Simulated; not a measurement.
# MnNaRb2F6, r2SCAN: a self-consistent calculation at fixed positions

Program: an electronic-structure code (development build), plane waves with its own PAW datasets. The cell is a known structure type with other elements put in, then strained and with its atoms displaced. It was generated, and needn't be a real material.

## Input

Lengths are in Å, energies in eV and positions fractional. Keys for the starting density, mixing and convergence are left out.

```yaml
crystal:
  lattice:
    - [-0.041138, 4.336619, 4.521567]
    - [4.419968, -0.136329, 4.616759]
    - [4.28864, 4.300482, -0.005001]
  atoms:
    - { symbol: Mn, position: [0.993985, 0.000593, 0.002254] }
    - { symbol: Na, position: [0.500491, 0.503719, 0.498106] }
    - { symbol: Rb, position: [0.252312, 0.251713, 0.245305] }
    - { symbol: Rb, position: [0.74759, 0.745922, 0.753872] }
    - { symbol: F, position: [0.207379, 0.210234, 0.790381] }
    - { symbol: F, position: [0.779577, 0.794924, 0.212938] }
    - { symbol: F, position: [0.79278, 0.212732, 0.215165] }
    - { symbol: F, position: [0.22357, 0.785612, 0.784351] }
    - { symbol: F, position: [0.211643, 0.785244, 0.21715] }
    - { symbol: F, position: [0.779345, 0.218925, 0.790767] }
kpoints:
  mp_grid: { grid: [4, 4, 4], shift: [0.5, 0.5, 0.0] }
magnetization:
  spin_polarized: false
scf:
  occupations: { method: cold, width: 0.01 }
  lower_state_search: "off"
hamiltonian:
  pseudopotentials: { kind: paw }
  xc: r2scan
basis:
  ecutwfc: 500
```

## Result

- Free energy: -16816.6873 eV per cell, -1681.6687 eV per atom (its zero depends on the PAW datasets)
- Energy extrapolated to zero smearing: -16816.6874 eV per cell
- Valence electrons: 84
- k-points at the start of the run: 32
- Spin: not polarised

Electrons near each atom are the smooth valence density's integral over a sphere (radii in Å: Mn 1.40, Na 1.40, Rb 1.40, F 0.96). The spheres may overlap, only waves up to 11 Å⁻¹ are summed, and the values aren't ionic charges.

| Atom | Electrons |
|---|---|
| Mn 1 | 15.58 |
| Na 2 | 8.16 |
| Rb 3 | 7.44 |
| Rb 4 | 7.44 |
| F 5 | 6.72 |
| F 6 | 6.73 |
| F 7 | 6.74 |
| F 8 | 6.73 |
| F 9 | 6.73 |
| F 10 | 6.74 |

Long-wave Fourier components of the smooth valence density, as the integral over the cell of the density times exp(-iG·r), in electrons:

| h k l | d, Å | Re | Im |
|---|---|---|---|
| 0 1 0 | 5.270 | 14.0 | 0.07 |
| 1 0 0 | 5.125 | 13.3 | 0.53 |
| 0 0 1 | 5.062 | 14.3 | -0.37 |
| 1 1 1 | 5.055 | 14.3 | 0.24 |
| 1 1 0 | 4.570 | 21.9 | -0.56 |
| 1 0 1 | 4.383 | 21.6 | 0.03 |
| 0 1 1 | 4.372 | 21.6 | -1.33 |
| 0 1 -1 | 3.199 | 17.4 | -0.11 |
| 1 2 1 | 3.190 | 17.5 | 0.23 |
| 1 -1 0 | 3.158 | 16.9 | 1.31 |
| 2 1 1 | 3.130 | 17.0 | -1.26 |
| 1 0 -1 | 3.129 | 16.9 | 1.05 |
| 1 1 2 | 3.037 | 16.6 | 0.97 |
| 1 2 0 | 2.777 | 1.02 | 0.47 |

This state isn't known to be the ground state. Spin polarisation was switched off, and a magnetic state may lie much lower.
